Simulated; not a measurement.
# O2OsNa, BLYP: a self-consistent calculation at fixed positions

Program: an electronic-structure code (development build), plane waves with its own PAW datasets. The cell is a known structure type with other elements put in, at an estimated volume. It was generated, and needn't be a real material.

## Input

Lengths are in Å, energies in eV and positions fractional. Keys for the starting density, mixing and convergence are left out.

```yaml
crystal:
  lattice:
    - [0.0, 2.957485, 0.0]
    - [2.755839, -1.478743, 0.0]
    - [-0.73145, -1.478743, -5.414473]
  atoms:
    - { symbol: O, position: [0.483, 0.761, 0.205] }
    - { symbol: O, position: [0.517, 0.239, 0.795] }
    - { symbol: Os, position: [0.0, 0.0, 0.0] }
    - { symbol: Na, position: [0.0, 0.5, 0.5] }
kpoints:
  mp_grid: { grid: [7, 7, 4], shift: [0.5, 0.5, 0.5] }
magnetization:
  spin_polarized: false
scf:
  occupations: { method: fermi_dirac, width: 0.0336 }
  lower_state_search: "off"
hamiltonian:
  pseudopotentials: { kind: paw }
  xc: blyp
basis:
  ecutwfc: 420
```

## Result

- Free energy: -14035.8346 eV per cell, -3508.9587 eV per atom (its zero depends on the PAW datasets)
- Energy extrapolated to zero smearing: -14035.8273 eV per cell
- Valence electrons: 37
- k-points at the start of the run: 98
- Spin: not polarised

Electrons near each atom are the smooth valence density's integral over a sphere (radii in Å: O 0.95, Os 1.40, Na 1.40). The spheres may overlap, only waves up to 11 Å⁻¹ are summed, and the values aren't ionic charges.

| Atom | Electrons |
|---|---|
| O 1 | 5.77 |
| O 2 | 5.77 |
| Os 3 | 15.23 |
| Na 4 | 8.48 |

Long-wave Fourier components of the smooth valence density, as its integral over the cell times exp(-iG·r), in electrons:

| h k l | d, Å | Re | Im |
|---|---|---|---|
| 0 0 1 | 5.415 | 8.26 | 0.00 |
| 0 1 0 | 2.731 | 2.39 | 0.00 |
| 0 0 2 | 2.707 | 7.32 | 0.00 |
| 0 1 -1 | 2.581 | 6.40 | 0.00 |
| 1 0 -1 | 2.566 | 0.08 | 0.00 |
| 1 -1 0 | 2.566 | 0.07 | 0.00 |
| 1 -1 -1 | 2.493 | 5.74 | 0.00 |
| 1 0 0 | 2.493 | 5.74 | 0.00 |
| 0 1 1 | 2.317 | 19.5 | 0.00 |
| 1 0 -2 | 2.177 | 17.7 | 0.00 |
| 1 -1 1 | 2.177 | 17.7 | 0.00 |
| 0 1 -2 | 2.066 | -3.55 | 0.00 |
| 1 -1 -2 | 2.049 | -2.28 | 0.00 |
| 1 0 1 | 2.049 | -2.28 | 0.00 |

This state isn't known to be the ground state.
